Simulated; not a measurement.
# YbCoGa5Zr3Cd2, a composed functional: a self-consistent calculation at fixed positions

Program: an electronic-structure code (development build), plane waves with its own PAW datasets. The cell is a stack of two films. It was generated, and needn't be a real material.

## Input

Lengths are in Å, energies in eV and positions fractional. Keys for the starting density, mixing and convergence are left out.

```yaml
crystal:
  lattice:
    - [6.708553, 0.000839, -0.050492]
    - [0.000711, 5.67785, -0.00369]
    - [-0.081113, -0.006995, 10.677981]
  atoms:
    - { symbol: Yb, position: [0.531629, 0.543158, 0.222207] }
    - { symbol: Co, position: [0.023175, 0.551791, 0.2328] }
    - { symbol: Ga, position: [0.514454, 0.024012, 0.230381] }
    - { symbol: Ga, position: [0.84779, 0.79946, 0.07763] }
    - { symbol: Ga, position: [0.839833, 0.287645, 0.066021] }
    - { symbol: Ga, position: [0.217052, 0.79803, 0.073109] }
    - { symbol: Ga, position: [0.222996, 0.288227, 0.069121] }
    - { symbol: Zr, position: [0.205125, 0.194969, 0.824924] }
    - { symbol: Cd, position: [0.688086, 0.704096, 0.821298] }
    - { symbol: Zr, position: [0.205118, 0.667651, 0.490636] }
    - { symbol: Cd, position: [0.192256, 0.686069, 0.820606] }
    - { symbol: Zr, position: [0.189595, 0.18105, 0.48019] }
kpoints:
  mp_grid: { grid: [3, 3, 2], shift: [0.5, 0.0, 0.0] }
magnetization:
  spin_polarized: false
scf:
  occupations: { method: fermi_dirac }
  lower_state_search: standard
hamiltonian:
  pseudopotentials: { kind: paw }
  xc: { exchange: r2scan, correlation: pbe }
basis:
  ecutwfc: 500
```

## Result

- Free energy: -66990.2555 eV per cell, -5582.5213 eV per atom (its zero depends on the PAW datasets)
- Energy extrapolated to zero smearing: -66990.0195 eV per cell
- Valence electrons: 182
- k-points at the start of the run: 10
- Spin: not polarised

Electrons near each atom are the smooth valence density's integral over a sphere (radii in Å: Yb 1.40, Co 1.39, Ga 1.40, Zr 1.40, Cd 1.40). The spheres may overlap, only waves up to 11 Å⁻¹ are summed, and the values aren't ionic charges.

| Atom | Electrons |
|---|---|
| Yb 1 | 22.01 |
| Co 2 | 16.36 |
| Ga 3 | 11.82 |
| Ga 4 | 11.97 |
| Ga 5 | 11.84 |
| Ga 6 | 11.98 |
| Ga 7 | 12.06 |
| Zr 8 | 9.81 |
| Cd 9 | 18.51 |
| Zr 10 | 9.86 |
| Cd 11 | 18.79 |
| Zr 12 | 9.85 |

Long-wave Fourier components of the smooth valence density, as its integral over the cell times exp(-iG·r), in electrons:

| h k l | d, Å | Re | Im |
|---|---|---|---|
| 0 0 1 | 10.677 | 51.9 | -30.7 |
| 1 0 0 | 6.708 | 9.15 | -29.6 |
| 1 0 -1 | 5.719 | -1.26 | 0.73 |
| 0 1 0 | 5.678 | -31.6 | 32.4 |
| 1 0 1 | 5.642 | 15.0 | 21.5 |
| 0 0 2 | 5.338 | -26.4 | -11.0 |
| 0 1 -1 | 5.016 | 7.47 | -2.97 |
| 0 1 1 | 5.010 | -18.1 | 24.6 |
| 1 1 0 | 4.334 | -12.6 | -2.57 |
| 1 -1 0 | 4.333 | 3.02 | 0.78 |
| 1 0 -2 | 4.208 | 19.9 | -10.9 |
| 1 0 2 | 4.147 | 35.0 | -18.3 |
| 1 1 -1 | 4.031 | -6.04 | -1.90 |
| 1 -1 -1 | 4.027 | 8.05 | -12.5 |

This state isn't known to be the ground state.
